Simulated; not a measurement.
# Lu2K2S4, PBE: a self-consistent calculation at fixed positions

Program: an electronic-structure code (development build), plane waves with its own PAW datasets. The cell is a slab in vacuum. It was generated, and needn't be a real material.

## Input

Lengths are in Å, energies in eV and positions fractional. Keys for the starting density, mixing and convergence are left out.

```yaml
crystal:
  lattice:
    - [3.980537, 0.0, 0.0]
    - [-1.995606, -3.392034, 0.0]
    - [0.0, 0.0, 30.17885318]
  atoms:
    - { symbol: Lu, position: [0.836073, 0.235889, 0.47401702] }
    - { symbol: Lu, position: [0.137002, 0.922423, 0.71834583] }
    - { symbol: K, position: [0.129133, 0.904481, 0.35513678] }
    - { symbol: K, position: [0.531599, 0.58385, 0.59085247] }
    - { symbol: S, position: [0.854471, 0.253391, 0.28165418] }
    - { symbol: S, position: [0.207329, 0.859621, 0.52723185] }
    - { symbol: S, position: [0.44948, 0.503521, 0.43679567] }
    - { symbol: S, position: [0.759005, 0.12997, 0.67137389] }
kpoints:
  mp_grid: { grid: [5, 5, 1], shift: [0.0, 0.0, 0.0] }
magnetization:
  spin_polarized: false
scf:
  occupations: { method: fermi_dirac }
  lower_state_search: "off"
hamiltonian:
  pseudopotentials: { kind: paw }
  xc: pbe
efield:
  axis: 3
  dipole_correction: true
basis:
  ecutwfc: 420
```

## Result

- Free energy: -36156.5449 eV per cell, -4519.5681 eV per atom (its zero depends on the PAW datasets)
- Energy extrapolated to zero smearing: -36156.4500 eV per cell
- Valence electrons: 92
- k-points at the start of the run: 13
- Spin: not polarised

Electrons near each atom are the smooth valence density's integral over a sphere (radii in Å: Lu 1.40, K 1.40, S 1.32). The spheres may overlap, only waves up to 11 Å⁻¹ are summed, and the values aren't ionic charges.

| Atom | Electrons |
|---|---|
| Lu 1 | 23.00 |
| Lu 2 | 22.77 |
| K 3 | 7.86 |
| K 4 | 7.90 |
| S 5 | 4.85 |
| S 6 | 5.42 |
| S 7 | 5.56 |
| S 8 | 5.43 |

Long-wave Fourier components of the smooth valence density, as its integral over the cell times exp(-iG·r), in electrons:

| h k l | d, Å | Re | Im |
|---|---|---|---|
| 0 0 1 | 30.179 | -57.7 | 16.2 |
| 0 0 2 | 15.089 | 3.11 | -1.57 |
| 0 0 3 | 10.060 | 2.80 | -24.3 |
| 0 0 4 | 7.545 | 28.1 | 23.8 |
| 0 0 5 | 6.036 | -34.0 | -1.97 |
| 0 0 6 | 5.030 | 4.11 | -2.75 |
| 0 0 7 | 4.311 | 14.3 | -20.4 |
| 0 0 8 | 3.772 | 1.24 | 38.9 |
| 1 -1 0 | 3.436 | -8.13 | -8.09 |
| 1 0 0 | 3.431 | 19.5 | 0.44 |
| 1 -1 1 | 3.413 | 23.8 | 2.48 |
| 1 -1 -1 | 3.413 | -5.04 | -12.7 |
| 1 0 1 | 3.409 | 4.15 | -5.48 |
| 1 0 -1 | 3.409 | -19.9 | -12.8 |

This state isn't known to be the ground state.
